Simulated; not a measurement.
# Lu2N2, PBE: a self-consistent calculation at fixed positions

Program: an electronic-structure code (development build), plane waves with its own PAW datasets. The cell is a slab in vacuum. It was generated, and needn't be a real material.

## Input

Lengths are in Å, energies in eV and positions fractional. Keys for the starting density, mixing and convergence are left out.

```yaml
crystal:
  lattice:
    - [3.462828, 0.0, 0.0]
    - [0.012122, -3.454726, 0.0]
    - [0.0, 0.0, 22.33790199]
  atoms:
    - { symbol: Lu, position: [0.002149, 0.004331, 0.38051917] }
    - { symbol: Lu, position: [0.982306, 0.024947, 0.53838559] }
    - { symbol: "N", position: [0.502363, 0.461961, 0.46541575] }
    - { symbol: "N", position: [0.545369, 0.494669, 0.61948083] }
kpoints:
  mp_grid: { grid: [5, 5, 1], shift: [0.5, 0.0, 0.0] }
magnetization:
  spin_polarized: false
scf:
  occupations: { method: fermi_dirac }
  lower_state_search: "off"
hamiltonian:
  pseudopotentials: { kind: paw }
  xc: pbe
efield:
  axis: 3
  dipole_correction: true
  amplitude: 0.115
basis:
  ecutwfc: 420
```

## Result

- Free energy: -30227.0853 eV per cell, -7556.7713 eV per atom (its zero depends on the PAW datasets)
- Energy extrapolated to zero smearing: -30227.0006 eV per cell
- Valence electrons: 60
- k-points at the start of the run: 13
- Spin: not polarised

Electrons near each atom are the smooth valence density's integral over a sphere (radii in Å: Lu 1.40, N 1.02). The spheres may overlap, only waves up to 11 Å⁻¹ are summed, and the values aren't ionic charges.

| Atom | Electrons |
|---|---|
| Lu 1 | 22.59 |
| Lu 2 | 22.54 |
| N 3 | 4.40 |
| N 4 | 4.18 |

Long-wave Fourier components of the smooth valence density, as its integral over the cell times exp(-iG·r), in electrons:

| h k l | d, Å | Re | Im |
|---|---|---|---|
| 0 0 1 | 22.338 | -50.6 | -8.62 |
| 0 0 2 | 11.169 | 27.7 | 10.1 |
| 0 0 3 | 7.446 | -3.56 | -1.99 |
| 0 0 4 | 5.585 | -10.6 | -11.8 |
| 0 0 5 | 4.468 | 10.8 | 24.5 |
| 0 0 6 | 3.723 | -1.35 | -30.0 |
| 1 0 0 | 3.463 | 29.1 | 2.90 |
| 0 1 0 | 3.455 | 29.0 | -4.42 |
| 1 0 1 | 3.422 | -26.0 | -12.2 |
| 1 0 -1 | 3.422 | -23.3 | 6.99 |
| 0 1 1 | 3.414 | -24.3 | -5.60 |
| 0 1 -1 | 3.414 | -24.8 | 13.9 |
| 1 0 2 | 3.308 | 15.7 | 13.3 |
| 1 0 -2 | 3.308 | 11.4 | -9.53 |

This state isn't known to be the ground state.
